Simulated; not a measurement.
# BaNiY2O5, a composed functional: a self-consistent calculation at fixed positions

Program: an electronic-structure code (development build), plane waves with its own PAW datasets. The cell is a known structure type with other elements put in, then strained and with its atoms displaced. It was generated, and needn't be a real material.

## Input

Lengths are in Å, energies in eV and positions fractional. Keys for the starting density, mixing and convergence are left out.

```yaml
crystal:
  lattice:
    - [-0.14285, 5.47679, -0.01225]
    - [3.740157, -0.093296, 0.039146]
    - [1.739763, 2.703783, -5.747366]
  atoms:
    - { symbol: Ba, position: [0.011848, 0.019519, 0.009011] }
    - { symbol: Ni, position: [0.512511, 0.465099, 0.00551] }
    - { symbol: "Y", position: [0.722218, 0.219319, 0.574021] }
    - { symbol: "Y", position: [0.262357, 0.794125, 0.407584] }
    - { symbol: O, position: [0.101753, 0.375775, 0.294235] }
    - { symbol: O, position: [0.599736, 0.349495, 0.279211] }
    - { symbol: O, position: [0.868355, 0.648727, 0.701907] }
    - { symbol: O, position: [0.373047, 0.661831, 0.707057] }
    - { symbol: O, position: [0.488643, 0.021034, 0.002722] }
kpoints:
  mp_grid: { grid: [4, 5, 3], shift: [0.5, 0.0, 0.0] }
magnetization:
  spin_polarized: false
scf:
  occupations: { method: fermi_dirac }
  lower_state_search: "off"
hamiltonian:
  pseudopotentials: { kind: paw }
  xc: { exchange: r2scan, correlation: pbesol }
basis:
  ecutwfc: 500
```

## Result

- Free energy: -22419.4814 eV per cell, -2491.0535 eV per atom (its zero depends on the PAW datasets)
- Energy extrapolated to zero smearing: -22419.4250 eV per cell
- Valence electrons: 80
- k-points at the start of the run: 30
- Spin: not polarised

Electrons near each atom are the smooth valence density's integral over a sphere (radii in Å: Ba 1.40, Ni 1.38, Y 1.40, O 0.95). The spheres may overlap, only waves up to 11 Å⁻¹ are summed, and the values aren't ionic charges.

| Atom | Electrons |
|---|---|
| Ba 1 | 7.43 |
| Ni 2 | 18.53 |
| Y 3 | 9.12 |
| Y 4 | 9.13 |
| O 5 | 5.83 |
| O 6 | 5.74 |
| O 7 | 5.78 |
| O 8 | 5.69 |
| O 9 | 5.91 |

Long-wave Fourier components of the smooth valence density, as its integral over the cell times exp(-iG·r), in electrons:

| h k l | d, Å | Re | Im |
|---|---|---|---|
| 0 0 1 | 5.760 | 8.63 | -2.04 |
| 1 0 1 | 4.949 | -21.6 | 0.16 |
| 1 0 0 | 4.936 | -17.2 | 0.31 |
| 0 1 0 | 3.575 | -14.0 | -3.76 |
| 0 1 1 | 3.533 | -13.7 | -3.86 |
| 1 -1 0 | 3.161 | 0.17 | -5.96 |
| 1 0 2 | 3.148 | -4.59 | 3.00 |
| 1 0 -1 | 3.138 | -8.38 | 0.23 |
| 1 1 1 | 3.015 | 3.59 | 0.34 |
| 0 0 2 | 2.880 | 10.4 | -1.76 |
| 1 -1 1 | 2.794 | 19.0 | -3.76 |
| 1 -1 -1 | 2.749 | 20.3 | -4.39 |
| 2 0 1 | 2.736 | 12.0 | -4.59 |
| 0 1 -1 | 2.706 | 4.04 | -4.60 |

This state isn't known to be the ground state.
